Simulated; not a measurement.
# F4Si2H8C2, r2SCAN: a self-consistent calculation at fixed positions

Program: an electronic-structure code (development build), plane waves with its own PAW datasets. The cell is a known structure type with other elements put in, at an estimated volume. It was generated, and needn't be a real material.

## Input

Lengths are in Å, energies in eV and positions fractional. Keys for the starting density, mixing and convergence are left out.

```yaml
crystal:
  lattice:
    - [5.158956, 0.0, 0.0]
    - [-2.488662, 4.970609, 0.0]
    - [-0.750279, -2.290779, 6.660885]
  atoms:
    - { symbol: F, position: [0.96486, 0.8448, 0.16215] }
    - { symbol: F, position: [0.03514, 0.1552, 0.83785] }
    - { symbol: F, position: [0.46946, 0.67963, 0.34287] }
    - { symbol: F, position: [0.53054, 0.32037, 0.65713] }
    - { symbol: Si, position: [0.78179, 0.62852, 0.30722] }
    - { symbol: Si, position: [0.21821, 0.37148, 0.69278] }
    - { symbol: H, position: [0.944, 0.72, 0.464] }
    - { symbol: H, position: [0.056, 0.28, 0.536] }
    - { symbol: C, position: [0.6746, 0.3026, 0.1909] }
    - { symbol: C, position: [0.3254, 0.6974, 0.8091] }
    - { symbol: H, position: [0.548686, 0.243253, 0.064647] }
    - { symbol: H, position: [0.451314, 0.756747, 0.935353] }
    - { symbol: H, position: [0.572351, 0.192537, 0.266917] }
    - { symbol: H, position: [0.427649, 0.807463, 0.733083] }
    - { symbol: H, position: [0.840411, 0.284307, 0.166392] }
    - { symbol: H, position: [0.159589, 0.715693, 0.833608] }
kpoints:
  mp_grid: { grid: [4, 4, 3], shift: [0.0, 0.0, 0.0] }
magnetization:
  spin_polarized: false
scf:
  occupations: { method: fermi_dirac, width: 0.0117 }
  lower_state_search: "off"
hamiltonian:
  pseudopotentials: { kind: paw }
  xc: r2scan
basis:
  ecutwfc: 500
```

## Result

- Free energy: -5145.9434 eV per cell, -321.6215 eV per atom (its zero depends on the PAW datasets)
- Energy extrapolated to zero smearing: -5145.9434 eV per cell
- Valence electrons: 52
- k-points at the start of the run: 26
- Spin: not polarised

Electrons near each atom are the smooth valence density's integral over a sphere (radii in Å: F 0.96, Si 1.40, H 0.66, C 1.06). The spheres may overlap, only waves up to 11 Å⁻¹ are summed, and the values aren't ionic charges.

| Atom | Electrons |
|---|---|
| F 1 | 6.73 |
| F 2 | 6.73 |
| F 3 | 6.73 |
| F 4 | 6.73 |
| Si 5 | 5.38 |
| Si 6 | 5.38 |
| H 7 | 0.98 |
| H 8 | 0.98 |
| C 9 | 5.34 |
| C 10 | 5.34 |
| H 11 | 1.09 |
| H 12 | 1.09 |
| H 13 | 1.08 |
| H 14 | 1.08 |
| H 15 | 1.08 |
| H 16 | 1.08 |

Long-wave Fourier components of the smooth valence density, as its integral over the cell times exp(-iG·r), in electrons:

| h k l | d, Å | Re | Im |
|---|---|---|---|
| 0 0 1 | 6.661 | 0.82 | 0.00 |
| 0 1 0 | 4.700 | -3.43 | 0.00 |
| 0 1 -1 | 4.611 | -5.18 | 0.00 |
| 1 -1 0 | 4.535 | 7.11 | 0.00 |
| 1 0 0 | 4.470 | -2.64 | 0.00 |
| 1 0 -1 | 4.226 | -1.74 | 0.00 |
| 1 -1 1 | 3.865 | -6.01 | 0.00 |
| 1 -1 -1 | 3.643 | 4.72 | 0.00 |
| 0 1 1 | 3.360 | 17.0 | 0.00 |
| 1 0 1 | 3.349 | 18.0 | 0.00 |
| 0 0 2 | 3.330 | -15.3 | 0.00 |
| 0 1 -2 | 3.264 | 9.41 | 0.00 |
| 1 0 -2 | 3.057 | -4.63 | 0.00 |
| 1 1 -1 | 2.804 | 0.09 | 0.00 |

This state isn't known to be the ground state.
